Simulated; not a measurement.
# Ba4As4Mn2, a composed functional: a self-consistent calculation at fixed positions

Program: an electronic-structure code (development build), plane waves with its own PAW datasets. The cell is a known structure type with other elements put in, then strained and with its atoms displaced. It was generated, and needn't be a real material.

## Input

Lengths are in Å, energies in eV and positions fractional. Keys for the starting density, mixing and convergence are left out.

```yaml
crystal:
  lattice:
    - [0.007008, 0.002759, 6.648107]
    - [6.760919, -3.440389, 3.329743]
    - [6.751721, 3.436085, -3.315513]
  atoms:
    - { symbol: Ba, position: [0.33509, 0.023682, 0.6864] }
    - { symbol: Ba, position: [0.699302, 0.967225, 0.319486] }
    - { symbol: Ba, position: [0.193417, 0.670396, 0.041121] }
    - { symbol: Ba, position: [0.791308, 0.353182, 0.90917] }
    - { symbol: As, position: [0.220774, 0.881238, 0.342074] }
    - { symbol: As, position: [0.701646, 0.184315, 0.596117] }
    - { symbol: As, position: [0.181699, 0.416772, 0.806437] }
    - { symbol: As, position: [0.82464, 0.589446, 0.187942] }
    - { symbol: Mn, position: [0.222108, 0.512148, 0.493371] }
    - { symbol: Mn, position: [0.764429, 0.513274, 0.505083] }
kpoints:
  mp_grid: { grid: [4, 3, 3], shift: [0.5, 0.5, 0.0] }
magnetization:
  spin_polarized: false
scf:
  occupations: { method: fermi_dirac, width: 0.0335 }
  lower_state_search: "off"
hamiltonian:
  pseudopotentials: { kind: paw }
  xc: { exchange: r2scan, correlation: pbe }
basis:
  ecutwfc: 500
```

## Result

- Free energy: -51123.2864 eV per cell, -5112.3286 eV per atom (its zero depends on the PAW datasets)
- Energy extrapolated to zero smearing: -51123.2766 eV per cell
- Valence electrons: 130
- k-points at the start of the run: 18
- Spin: not polarised

Electrons near each atom are the smooth valence density's integral over a sphere (radii in Å: Ba 1.40, As 1.40, Mn 1.40). The spheres may overlap, only waves up to 11 Å⁻¹ are summed, and the values aren't ionic charges.

| Atom | Electrons |
|---|---|
| Ba 1 | 7.35 |
| Ba 2 | 7.38 |
| Ba 3 | 7.36 |
| Ba 4 | 7.41 |
| As 5 | 14.05 |
| As 6 | 14.06 |
| As 7 | 14.18 |
| As 8 | 14.13 |
| Mn 9 | 14.20 |
| Mn 10 | 14.15 |

Long-wave Fourier components of the smooth valence density, as its integral over the cell times exp(-iG·r), in electrons:

| h k l | d, Å | Re | Im |
|---|---|---|---|
| 0 1 1 | 6.756 | 31.1 | -2.44 |
| 0 1 0 | 6.132 | -28.3 | 0.33 |
| 0 0 1 | 6.129 | -28.7 | -1.50 |
| 1 1 0 | 5.970 | -4.14 | 2.21 |
| 1 0 -1 | 5.960 | -0.46 | 1.47 |
| 1 0 0 | 4.782 | 11.7 | 0.31 |
| 1 1 -1 | 4.779 | 2.28 | -0.27 |
| 1 1 1 | 3.905 | -19.1 | -4.89 |
| 1 2 0 | 3.905 | 32.2 | -4.21 |
| 1 -1 -1 | 3.902 | 29.3 | 6.97 |
| 1 0 -2 | 3.898 | -25.3 | 1.57 |
| 0 2 1 | 3.769 | -25.3 | -0.67 |
| 0 1 2 | 3.767 | -24.5 | -0.74 |
| 1 2 1 | 3.733 | -5.19 | -1.32 |

This state isn't known to be the ground state.
